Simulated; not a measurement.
# P2Sr2Re2, PBE0: a self-consistent calculation at fixed positions

Program: an electronic-structure code (development build), plane waves with its own PAW datasets. The cell is a known structure type with other elements put in, at an estimated volume. It was generated, and needn't be a real material.

## Input

Lengths are in Å, energies in eV and positions fractional. Keys for the starting density, mixing and convergence are left out.

```yaml
crystal:
  lattice:
    - [4.2976189, 0.0, 0.0]
    - [-2.14880895, 3.72185114, 0.0]
    - [0.0, 0.0, 8.02209122]
  atoms:
    - { symbol: P, position: [0.3333, 0.6667, 0.25] }
    - { symbol: P, position: [0.6666, 0.3333, 0.75] }
    - { symbol: Sr, position: [0.0, 0.0, 0.0] }
    - { symbol: Sr, position: [0.0, 0.0, 0.5] }
    - { symbol: Re, position: [0.3333, 0.6667, 0.75], spin: 2.0 }
    - { symbol: Re, position: [0.6666, 0.3333, 0.25], spin: 2.0 }
kpoints:
  mp_grid: { grid: [5, 5, 3], shift: [0, 0, 0] }
magnetization:
  spin_polarized: true
scf:
  occupations: { method: fermi_dirac, width: 0.0272 }
hamiltonian:
  pseudopotentials: { kind: paw }
  xc: pbe0
basis:
  ecutwfc: 420
```

## Result

- Free energy: -30337.4597 eV per cell, -5056.2433 eV per atom (its zero depends on the PAW datasets)
- Energy extrapolated to zero smearing: -30337.4597 eV per cell
- Valence electrons: 60
- k-points at the start of the run: 18
- Spin: collinear, with every site's spin moment under 0.01 μB

Electrons near each atom are the smooth valence density's integral over a sphere (radii in Å: P 1.39, Sr 1.40, Re 1.40). The spheres may overlap, only waves up to 11 Å⁻¹ are summed, and the values aren't ionic charges.

| Atom | Electrons |
|---|---|
| P 1 | 4.72 |
| P 2 | 4.72 |
| Sr 3 | 8.16 |
| Sr 4 | 8.16 |
| Re 5 | 13.63 |
| Re 6 | 13.63 |

Long-wave Fourier components of the smooth valence density, as its integral over the cell times exp(-iG·r), in electrons:

| h k l | d, Å | Re | Im |
|---|---|---|---|
| 0 0 2 | 4.011 | -14.1 | 0.00 |
| 0 1 0 | 3.722 | -1.10 | 0.00 |
| 1 0 0 | 3.722 | -1.11 | 0.00 |
| 1 -1 0 | 3.722 | -1.11 | 0.00 |
| 0 1 1 | 3.376 | -12.3 | 0.00 |
| 0 1 -1 | 3.376 | 12.3 | 0.00 |
| 1 0 1 | 3.376 | 12.3 | 0.00 |
| 1 0 -1 | 3.376 | -12.3 | 0.00 |
| 1 -1 1 | 3.376 | -12.3 | 0.00 |
| 1 -1 -1 | 3.376 | 12.3 | 0.00 |
| 0 1 2 | 2.728 | 16.9 | 0.00 |
| 0 1 -2 | 2.728 | 16.9 | 0.00 |
| 1 0 2 | 2.728 | 16.9 | 0.00 |
| 1 0 -2 | 2.728 | 16.9 | 0.00 |

This state isn't known to be the ground state.
